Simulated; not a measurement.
# O6TiLaBa2, a composed functional: a self-consistent calculation at fixed positions

Program: an electronic-structure code (development build), plane waves with its own PAW datasets. The cell is a known structure type with other elements put in, then strained and with its atoms displaced. It was generated, and needn't be a real material.

## Input

Lengths are in Å, energies in eV and positions fractional. Keys for the starting density, mixing and convergence are left out.

```yaml
crystal:
  lattice:
    - [3.170508, 2.991831, 4.111396]
    - [3.168648, -3.045387, 4.15063]
    - [3.076248, 3.047263, -4.045382]
  atoms:
    - { symbol: O, position: [0.273896, 0.605779, 0.333383] }
    - { symbol: O, position: [0.738022, 0.414678, 0.701803] }
    - { symbol: Ti, position: [0.464071, 0.494281, 0.013117] }
    - { symbol: La, position: [0.003284, 0.522133, 0.516105] }
    - { symbol: Ba, position: [0.736728, 0.010299, 0.249505] }
    - { symbol: Ba, position: [0.202665, 0.025119, 0.754348] }
    - { symbol: O, position: [0.302535, 0.968746, 0.180669] }
    - { symbol: O, position: [0.243544, 0.534073, 0.789913] }
    - { symbol: O, position: [0.710298, 0.040661, 0.801815] }
    - { symbol: O, position: [0.789519, 0.478403, 0.180865] }
kpoints:
  mp_grid: { grid: [4, 4, 4], shift: [0.0, 0.0, 0.0] }
magnetization:
  spin_polarized: false
scf:
  occupations: { method: fermi_dirac }
  lower_state_search: "off"
hamiltonian:
  pseudopotentials: { kind: paw }
  xc: { exchange: r2scan, correlation: pbe }
basis:
  ecutwfc: 500
```

## Result

- Free energy: -24121.8063 eV per cell, -2412.1806 eV per atom (its zero depends on the PAW datasets)
- Energy extrapolated to zero smearing: -24121.7018 eV per cell
- Valence electrons: 79
- k-points at the start of the run: 36
- Spin: not polarised

Electrons near each atom are the smooth valence density's integral over a sphere (radii in Å: O 0.95, Ti 1.40, La 1.40, Ba 1.40). The spheres may overlap, only waves up to 11 Å⁻¹ are summed, and the values aren't ionic charges.

| Atom | Electrons |
|---|---|
| O 1 | 5.85 |
| O 2 | 5.64 |
| Ti 3 | 11.79 |
| La 4 | 8.47 |
| Ba 5 | 7.37 |
| Ba 6 | 7.44 |
| O 7 | 5.62 |
| O 8 | 5.75 |
| O 9 | 5.74 |
| O 10 | 5.63 |

Long-wave Fourier components of the smooth valence density, as its integral over the cell times exp(-iG·r), in electrons:

| h k l | d, Å | Re | Im |
|---|---|---|---|
| 1 1 0 | 5.026 | 9.65 | 2.81 |
| 0 0 1 | 4.890 | 5.86 | 1.05 |
| 0 1 -1 | 4.883 | -4.75 | -1.35 |
| 1 0 0 | 4.821 | -3.53 | -1.96 |
| 1 0 1 | 4.342 | -13.5 | 2.62 |
| 0 1 0 | 4.338 | -13.0 | -0.02 |
| 1 1 -1 | 4.077 | 12.8 | -2.06 |
| 1 1 1 | 3.122 | 4.97 | 0.43 |
| 1 -1 1 | 3.018 | 8.65 | 1.37 |
| 1 2 -1 | 3.015 | -11.8 | -0.95 |
| 2 1 0 | 2.987 | -10.4 | -6.56 |
| 0 1 -2 | 2.957 | -8.79 | -0.36 |
| 1 0 -1 | 2.928 | -9.16 | -2.22 |
| 1 2 0 | 2.650 | -11.3 | -1.37 |

This state isn't known to be the ground state.
